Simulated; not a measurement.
# Nd2Co2TlC, PBE: a self-consistent calculation at fixed positions

Program: an electronic-structure code (development build), plane waves with its own PAW datasets. The cell is a known structure type with other elements put in, then strained and with its atoms displaced. It was generated, and needn't be a real material.

## Input

Lengths are in Å, energies in eV and positions fractional. Keys for the starting density, mixing and convergence are left out.

```yaml
crystal:
  lattice:
    - [-2.052082, 3.144566, 4.498162]
    - [4.21041, 0.123757, -0.037238]
    - [2.241669, 3.115677, -4.393677]
  atoms:
    - { symbol: Nd, position: [0.301318, 0.812254, 0.688476] }
    - { symbol: Nd, position: [0.693777, 0.19086, 0.312707] }
    - { symbol: Co, position: [0.790773, 0.506233, 0.787338] }
    - { symbol: Co, position: [0.194865, 0.484275, 0.203496] }
    - { symbol: Tl, position: [0.002068, 0.991119, 0.006329] }
    - { symbol: C, position: [0.498922, 0.506692, 0.503349] }
kpoints:
  mp_grid: { grid: [4, 5, 4], shift: [0.0, 0.5, 0.5] }
magnetization:
  spin_polarized: false
scf:
  occupations: { method: fermi_dirac }
  lower_state_search: "off"
hamiltonian:
  pseudopotentials: { kind: paw }
  xc: pbe
basis:
  ecutwfc: 420
```

## Result

- Free energy: -36606.8304 eV per cell, -6101.1384 eV per atom (its zero depends on the PAW datasets)
- Energy extrapolated to zero smearing: -36606.2020 eV per cell
- Valence electrons: 79
- k-points at the start of the run: 40
- Spin: not polarised

Electrons near each atom are the smooth valence density's integral over a sphere (radii in Å: Nd 1.40, Co 1.39, Tl 1.40, C 1.06). The spheres may overlap, only waves up to 11 Å⁻¹ are summed, and the values aren't ionic charges.

| Atom | Electrons |
|---|---|
| Nd 1 | 11.52 |
| Nd 2 | 11.52 |
| Co 3 | 17.19 |
| Co 4 | 17.13 |
| Tl 5 | 11.71 |
| C 6 | 3.79 |

Long-wave Fourier components of the smooth valence density, as its integral over the cell times exp(-iG·r), in electrons:

| h k l | d, Å | Re | Im |
|---|---|---|---|
| 1 0 0 | 5.190 | 9.05 | 0.14 |
| 0 0 1 | 5.023 | 6.85 | -0.08 |
| 1 0 -1 | 4.425 | 28.0 | 0.55 |
| 1 -1 -1 | 3.827 | -16.6 | 0.09 |
| 0 1 0 | 3.769 | -16.0 | -0.29 |
| 0 1 1 | 3.590 | -13.9 | -0.36 |
| 1 -1 0 | 3.395 | -10.8 | -0.88 |
| 1 0 1 | 3.125 | 1.72 | -1.88 |
| 1 1 0 | 2.792 | 8.70 | -0.40 |
| 1 -1 -2 | 2.784 | 10.2 | 0.84 |
| 2 -1 -1 | 2.740 | 10.9 | 0.10 |
| 2 0 -1 | 2.704 | 21.8 | 0.84 |
| 0 1 -1 | 2.649 | 11.3 | 0.47 |
| 1 0 -2 | 2.632 | 18.9 | 0.46 |

This state isn't known to be the ground state.
